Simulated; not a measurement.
# Ta2Tl6EuCo2As2, r2SCAN: a self-consistent calculation at fixed positions

Program: an electronic-structure code (development build), plane waves with its own PAW datasets. The cell is a stack of two films. It was generated, and needn't be a real material.

## Input

Lengths are in Å, energies in eV and positions fractional. Keys for the starting density, mixing and convergence are left out.

```yaml
crystal:
  lattice:
    - [5.361772, -0.006115, -0.085107]
    - [-2.674034, -5.990892, 0.059939]
    - [-0.165889, -0.030243, 10.184267]
  atoms:
    - { symbol: Ta, position: [0.806615, 0.249641, 0.159555] }
    - { symbol: Ta, position: [0.141894, 0.918522, 0.47886] }
    - { symbol: Tl, position: [0.306303, 0.248103, 0.160494] }
    - { symbol: Tl, position: [0.650743, 0.412221, 0.473445] }
    - { symbol: Tl, position: [0.81109, 0.7524, 0.152415] }
    - { symbol: Tl, position: [0.649465, 0.911576, 0.476232] }
    - { symbol: Tl, position: [0.313045, 0.765455, 0.163806] }
    - { symbol: Tl, position: [0.140051, 0.424357, 0.467028] }
    - { symbol: Eu, position: [0.2449, 0.400611, 0.913284] }
    - { symbol: Co, position: [0.429735, 0.750746, 0.699694] }
    - { symbol: Co, position: [0.993447, 0.86881, 0.842689] }
    - { symbol: As, position: [0.827024, 0.55224, 0.731606] }
    - { symbol: As, position: [0.57581, 0.057579, 0.810771] }
kpoints:
  mp_grid: { grid: [4, 3, 2], shift: [0.5, 0.0, 0.5] }
magnetization:
  spin_polarized: false
scf:
  occupations: { method: gaussian, width: 0.0284 }
  lower_state_search: standard
hamiltonian:
  pseudopotentials: { kind: paw }
  xc: r2scan
basis:
  ecutwfc: 500
```

## Result

- Free energy: -117392.9189 eV per cell, -9030.2245 eV per atom (its zero depends on the PAW datasets)
- Energy extrapolated to zero smearing: -117392.9151 eV per cell
- Valence electrons: 185
- k-points at the start of the run: 12
- Spin: not polarised

Electrons near each atom are the smooth valence density's integral over a sphere (radii in Å: Ta 1.40, Tl 1.40, Eu 1.40, Co 1.39, As 1.40). The spheres may overlap, only waves up to 11 Å⁻¹ are summed, and the values aren't ionic charges.

| Atom | Electrons |
|---|---|
| Ta 1 | 10.93 |
| Ta 2 | 10.88 |
| Tl 3 | 11.62 |
| Tl 4 | 11.45 |
| Tl 5 | 11.41 |
| Tl 6 | 11.56 |
| Tl 7 | 11.44 |
| Tl 8 | 11.43 |
| Eu 9 | 14.69 |
| Co 10 | 16.59 |
| Co 11 | 16.30 |
| As 12 | 14.02 |
| As 13 | 13.94 |

Long-wave Fourier components of the smooth valence density, as its integral over the cell times exp(-iG·r), in electrons:

| h k l | d, Å | Re | Im |
|---|---|---|---|
| 0 0 1 | 10.180 | -0.41 | 16.5 |
| 0 1 0 | 5.994 | 0.09 | 18.8 |
| 0 1 1 | 5.178 | -17.0 | -5.68 |
| 0 1 -1 | 5.152 | 23.2 | -9.49 |
| 0 0 2 | 5.090 | -12.3 | -1.07 |
| 1 0 0 | 4.897 | -2.93 | -1.19 |
| 1 -1 0 | 4.888 | -3.67 | 2.20 |
| 1 -1 -1 | 4.462 | 9.00 | 6.74 |
| 1 0 -1 | 4.460 | 12.1 | -3.56 |
| 1 0 1 | 4.367 | 2.69 | -12.6 |
| 1 -1 1 | 4.353 | 11.7 | -6.21 |
| 0 1 2 | 3.891 | 3.65 | -10.7 |
| 0 1 -2 | 3.869 | -15.3 | -26.7 |
| 1 -1 -2 | 3.583 | 11.0 | -1.62 |

This state isn't known to be the ground state.
